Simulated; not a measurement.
# B3BiSn6, PBE: a self-consistent calculation at fixed positions

Program: an electronic-structure code (development build), plane waves with its own PAW datasets. The cell is disordered. It was generated, and needn't be a real material.

## Input

Lengths are in Å, energies in eV and positions fractional. Keys for the starting density, mixing and convergence are left out.

```yaml
crystal:
  lattice:
    - [6.401496, 1.230478, -0.649397]
    - [-0.051873, 6.335263, 0.509032]
    - [0.739413, -1.353061, 6.279179]
  atoms:
    - { symbol: B, position: [0.20242, 0.112745, 0.1688] }
    - { symbol: B, position: [0.694942, 0.346923, 0.614553] }
    - { symbol: B, position: [0.977875, 0.470917, 0.806665] }
    - { symbol: Bi, position: [0.783526, 0.317006, 0.148783] }
    - { symbol: Sn, position: [0.156603, 0.958577, 0.691645] }
    - { symbol: Sn, position: [0.382463, 0.531289, 0.904038] }
    - { symbol: Sn, position: [0.987675, 0.767723, 0.167007] }
    - { symbol: Sn, position: [0.564391, 0.989499, 0.383642] }
    - { symbol: Sn, position: [0.623504, 0.917494, 0.858473] }
    - { symbol: Sn, position: [0.320952, 0.471883, 0.411538] }
kpoints:
  mp_grid: { grid: [3, 3, 3], shift: [0.0, 0.5, 0.0] }
magnetization:
  spin_polarized: false
scf:
  occupations: { method: fermi_dirac }
  lower_state_search: "off"
hamiltonian:
  pseudopotentials: { kind: paw }
  xc: pbe
basis:
  ecutwfc: 420
```

## Result

- Free energy: -48999.1970 eV per cell, -4899.9197 eV per atom (its zero depends on the PAW datasets)
- Energy extrapolated to zero smearing: -48999.0891 eV per cell
- Valence electrons: 108
- k-points at the start of the run: 14
- Spin: not polarised

Electrons near each atom are the smooth valence density's integral over a sphere (radii in Å: B 1.15, Bi 1.40, Sn 1.40). The spheres may overlap, only waves up to 11 Å⁻¹ are summed, and the values aren't ionic charges.

| Atom | Electrons |
|---|---|
| B 1 | 2.13 |
| B 2 | 2.11 |
| B 3 | 2.08 |
| Bi 4 | 12.72 |
| Sn 5 | 11.99 |
| Sn 6 | 12.10 |
| Sn 7 | 12.11 |
| Sn 8 | 12.11 |
| Sn 9 | 12.09 |
| Sn 10 | 12.09 |

Long-wave Fourier components of the smooth valence density, as its integral over the cell times exp(-iG·r), in electrons:

| h k l | d, Å | Re | Im |
|---|---|---|---|
| 1 0 0 | 6.454 | -10.1 | -2.23 |
| 0 0 1 | 6.409 | 7.76 | -5.83 |
| 0 1 0 | 6.209 | 4.62 | 6.41 |
| 1 1 0 | 4.910 | 8.28 | 16.5 |
| 0 1 -1 | 4.780 | 0.39 | -2.87 |
| 1 0 -1 | 4.551 | -4.30 | 17.5 |
| 1 0 1 | 4.545 | 16.3 | 5.36 |
| 0 1 1 | 4.196 | -12.9 | 12.3 |
| 1 -1 0 | 4.138 | -6.25 | 6.58 |
| 1 1 -1 | 4.109 | -6.11 | -4.29 |
| 1 1 1 | 3.717 | 16.8 | 0.91 |
| 1 -1 1 | 3.620 | -5.92 | 9.36 |
| 1 -1 -1 | 3.348 | 5.14 | -8.36 |
| 2 0 0 | 3.227 | -1.98 | -4.02 |

This state isn't known to be the ground state.
